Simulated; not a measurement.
# Mn2Sn2S4BrCl, a composed functional: a self-consistent calculation at fixed positions

Program: an electronic-structure code (development build), plane waves with its own PAW datasets. The cell is a crystal's, with a point defect. It was generated, and needn't be a real material.

## Input

Lengths are in Å, energies in eV and positions fractional. Keys for the starting density, mixing and convergence are left out.

```yaml
crystal:
  lattice:
    - [-0.117362, 3.778133, 0.073353]
    - [6.051775, -2.082119, -0.189951]
    - [0.390156, -0.187647, -9.253075]
  atoms:
    - { symbol: Mn, position: [0.060418, 0.042686, 0.484404] }
    - { symbol: Sn, position: [0.308874, 0.600902, 0.782729] }
    - { symbol: Sn, position: [0.611397, 0.383707, 0.184118] }
    - { symbol: S, position: [0.918859, 0.818453, 0.773376] }
    - { symbol: S, position: [0.109758, 0.154626, 0.242941] }
    - { symbol: Br, position: [0.326821, 0.730074, 0.415562] }
    - { symbol: Cl, position: [0.686023, 0.253918, 0.552127] }
    - { symbol: S, position: [0.323336, 0.738732, 0.01865] }
    - { symbol: S, position: [0.617589, 0.253565, 0.943478] }
    - { symbol: Mn, position: [0.082279, 0.012499, 0.013342] }
kpoints:
  mp_grid: { grid: [5, 3, 2], shift: [0.0, 0.5, 0.0] }
magnetization:
  spin_polarized: false
scf:
  occupations: { method: cold, width: 0.0147 }
  lower_state_search: "off"
hamiltonian:
  pseudopotentials: { kind: paw }
  xc: { exchange: slater, correlation: lyp }
basis:
  ecutwfc: 420
```

## Result

- Free energy: -26364.0665 eV per cell, -2636.4066 eV per atom (its zero depends on the PAW datasets)
- Energy extrapolated to zero smearing: -26364.0664 eV per cell
- Valence electrons: 96
- k-points at the start of the run: 16
- Spin: not polarised

Electrons near each atom are the smooth valence density's integral over a sphere (radii in Å: Mn 1.40, Sn 1.40, S 1.32, Br 1.40, Cl 1.28). The spheres may overlap, only waves up to 11 Å⁻¹ are summed, and the values aren't ionic charges.

| Atom | Electrons |
|---|---|
| Mn 1 | 14.31 |
| Sn 2 | 12.56 |
| Sn 3 | 12.66 |
| S 4 | 5.50 |
| S 5 | 5.79 |
| Br 6 | 5.96 |
| Cl 7 | 6.13 |
| S 8 | 5.35 |
| S 9 | 5.36 |
| Mn 10 | 14.73 |

Long-wave Fourier components of the smooth valence density, as its integral over the cell times exp(-iG·r), in electrons:

| h k l | d, Å | Re | Im |
|---|---|---|---|
| 0 0 1 | 9.235 | 7.89 | -1.67 |
| 0 1 0 | 5.973 | 11.5 | -5.37 |
| 0 1 1 | 5.173 | -19.1 | -1.70 |
| 0 1 -1 | 4.871 | 10.7 | 6.09 |
| 0 0 2 | 4.618 | 13.2 | 0.38 |
| 0 1 2 | 3.776 | 19.6 | -3.51 |
| 1 -1 0 | 3.660 | 14.4 | -7.94 |
| 0 1 -2 | 3.542 | 39.7 | -7.94 |
| 1 0 0 | 3.534 | 8.21 | -13.2 |
| 1 -1 -1 | 3.470 | 12.9 | -0.39 |
| 1 -1 1 | 3.340 | -10.9 | -12.1 |
| 1 0 -1 | 3.317 | -9.36 | -3.52 |
| 1 0 1 | 3.284 | 1.19 | -1.12 |
| 0 0 3 | 3.078 | -12.1 | -8.18 |

This state isn't known to be the ground state.
